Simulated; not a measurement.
# Er4As4Te4, PBE: a self-consistent calculation at fixed positions

Program: an electronic-structure code (development build), plane waves with its own PAW datasets. The cell is strained, with displaced atoms. It was generated, and needn't be a real material.

## Input

Lengths are in Å, energies in eV and positions fractional. Keys for the starting density, mixing and convergence are left out.

```yaml
crystal:
  lattice:
    - [7.376534, -0.064102, 0.025276]
    - [-0.034495, 4.024447, -0.007971]
    - [0.033107, -0.019401, 9.879956]
  atoms:
    - { symbol: Er, position: [0.236063, 0.251127, 0.332375] }
    - { symbol: Er, position: [0.262337, 0.706998, 0.861527] }
    - { symbol: Er, position: [0.742579, 0.24861, 0.162111] }
    - { symbol: Er, position: [0.761155, 0.742011, 0.66464] }
    - { symbol: As, position: [0.091816, 0.223106, 0.03916] }
    - { symbol: As, position: [0.415524, 0.731784, 0.535767] }
    - { symbol: As, position: [0.594195, 0.237991, 0.469284] }
    - { symbol: As, position: [0.914632, 0.730969, 0.979466] }
    - { symbol: Te, position: [0.081938, 0.23568, 0.648967] }
    - { symbol: Te, position: [0.414999, 0.747704, 0.151069] }
    - { symbol: Te, position: [0.585375, 0.29813, 0.856818] }
    - { symbol: Te, position: [0.938036, 0.788313, 0.367448] }
kpoints:
  mp_grid: { grid: [3, 5, 2], shift: [0.0, 0.5, 0.5] }
magnetization:
  spin_polarized: false
scf:
  occupations: { method: fermi_dirac }
  lower_state_search: "off"
hamiltonian:
  pseudopotentials: { kind: paw }
  xc: pbe
basis:
  ecutwfc: 420
```

## Result

- Free energy: -95700.0763 eV per cell, -7975.0064 eV per atom (its zero depends on the PAW datasets)
- Energy extrapolated to zero smearing: -95698.9789 eV per cell
- Valence electrons: 212
- k-points at the start of the run: 15
- Spin: not polarised

Electrons near each atom are the smooth valence density's integral over a sphere (radii in Å: Er 1.40, As 1.40, Te 1.40). The spheres may overlap, only waves up to 11 Å⁻¹ are summed, and the values aren't ionic charges.

| Atom | Electrons |
|---|---|
| Er 1 | 20.07 |
| Er 2 | 20.05 |
| Er 3 | 20.01 |
| Er 4 | 20.04 |
| As 5 | 14.18 |
| As 6 | 14.07 |
| As 7 | 14.09 |
| As 8 | 14.16 |
| Te 9 | 14.16 |
| Te 10 | 14.23 |
| Te 11 | 14.22 |
| Te 12 | 14.21 |

Long-wave Fourier components of the smooth valence density, as its integral over the cell times exp(-iG·r), in electrons:

| h k l | d, Å | Re | Im |
|---|---|---|---|
| 0 0 1 | 9.880 | 2.57 | -2.68 |
| 1 0 0 | 7.376 | 1.85 | -1.31 |
| 1 0 1 | 5.929 | 7.70 | -4.63 |
| 1 0 -1 | 5.891 | 15.2 | -1.06 |
| 0 0 2 | 4.940 | 5.00 | -1.25 |
| 1 0 2 | 4.117 | 31.7 | -2.44 |
| 1 0 -2 | 4.092 | -29.6 | -0.61 |
| 0 1 0 | 4.024 | -5.09 | -0.37 |
| 0 1 -1 | 3.732 | 23.2 | 9.79 |
| 0 1 1 | 3.722 | -34.9 | -7.87 |
| 2 0 0 | 3.688 | -20.7 | -2.31 |
| 1 -1 0 | 3.558 | 6.09 | 2.93 |
| 1 1 0 | 3.507 | 8.25 | 1.22 |
| 2 0 1 | 3.463 | 7.96 | 1.67 |

This state isn't known to be the ground state.
